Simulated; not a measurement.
# Si2O4, a composed functional: a self-consistent calculation at fixed positions

Program: an electronic-structure code (development build), plane waves with its own PAW datasets. The cell matches entry 9005800 of the Crystallography Open Database, at 0.970 times its volume per atom.

## Input

Lengths are in Å, energies in eV and positions fractional. Keys for the starting density, mixing and convergence are left out.

```yaml
crystal:
  lattice:
    - [4.15101431, 0.0, 0.0]
    - [0.0, 4.15101431, 0.0]
    - [0.0, 0.0, 2.64372359]
  atoms:
    - { symbol: Si, position: [0.0, 0.0, 0.0] }
    - { symbol: Si, position: [0.5, 0.5, 0.5] }
    - { symbol: O, position: [0.3053, 0.3053, 0.0] }
    - { symbol: O, position: [0.1947, 0.8053, 0.5] }
    - { symbol: O, position: [0.6947, 0.6947, 0.0] }
    - { symbol: O, position: [0.8053, 0.1947, 0.5] }
kpoints:
  mp_grid: { grid: [4, 4, 7], shift: [0.0, 0.0, 0.5] }
magnetization:
  spin_polarized: false
scf:
  occupations: { method: fermi_dirac, width: 0.029 }
  lower_state_search: "off"
hamiltonian:
  pseudopotentials: { kind: paw }
  xc:
    exchange: { pbe: { weight: 1.0, kappa: 0.486, mu: 0.1355 } }
    correlation: lyp
basis:
  ecutwfc: 420
```

## Result

- Free energy: -3489.3787 eV per cell, -581.5631 eV per atom (its zero depends on the PAW datasets)
- Energy extrapolated to zero smearing: -3489.3787 eV per cell
- Valence electrons: 32
- k-points at the start of the run: 24
- Spin: not polarised

Electrons near each atom are the smooth valence density's integral over a sphere (radii in Å: Si 1.40, O 0.95). The spheres may overlap, only waves up to 11 Å⁻¹ are summed, and the values aren't ionic charges.

| Atom | Electrons |
|---|---|
| Si 1 | 6.77 |
| Si 2 | 6.77 |
| O 3 | 6.02 |
| O 4 | 6.02 |
| O 5 | 6.02 |
| O 6 | 6.02 |

Long-wave Fourier components of the smooth valence density, as its integral over the cell times exp(-iG·r), in electrons:

| h k l | d, Å | Re | Im |
|---|---|---|---|
| 1 1 0 | 2.935 | 3.73 | 0.00 |
| 1 -1 0 | 2.935 | 3.73 | 0.00 |
| 0 1 1 | 2.230 | -4.33 | 0.00 |
| 0 1 -1 | 2.230 | -4.33 | 0.00 |
| 1 0 1 | 2.230 | -4.33 | 0.00 |
| 1 0 -1 | 2.230 | -4.33 | 0.00 |
| 0 2 0 | 2.075 | -9.57 | 0.00 |
| 2 0 0 | 2.075 | -9.57 | 0.00 |
| 1 1 1 | 1.964 | -10.7 | 0.00 |
| 1 1 -1 | 1.964 | -10.7 | 0.00 |
| 1 -1 1 | 1.964 | 10.7 | 0.00 |
| 1 -1 -1 | 1.964 | 10.7 | 0.00 |
| 1 2 0 | 1.856 | 6.77 | 0.00 |
| 1 -2 0 | 1.856 | -6.77 | 0.00 |

This state isn't known to be the ground state.
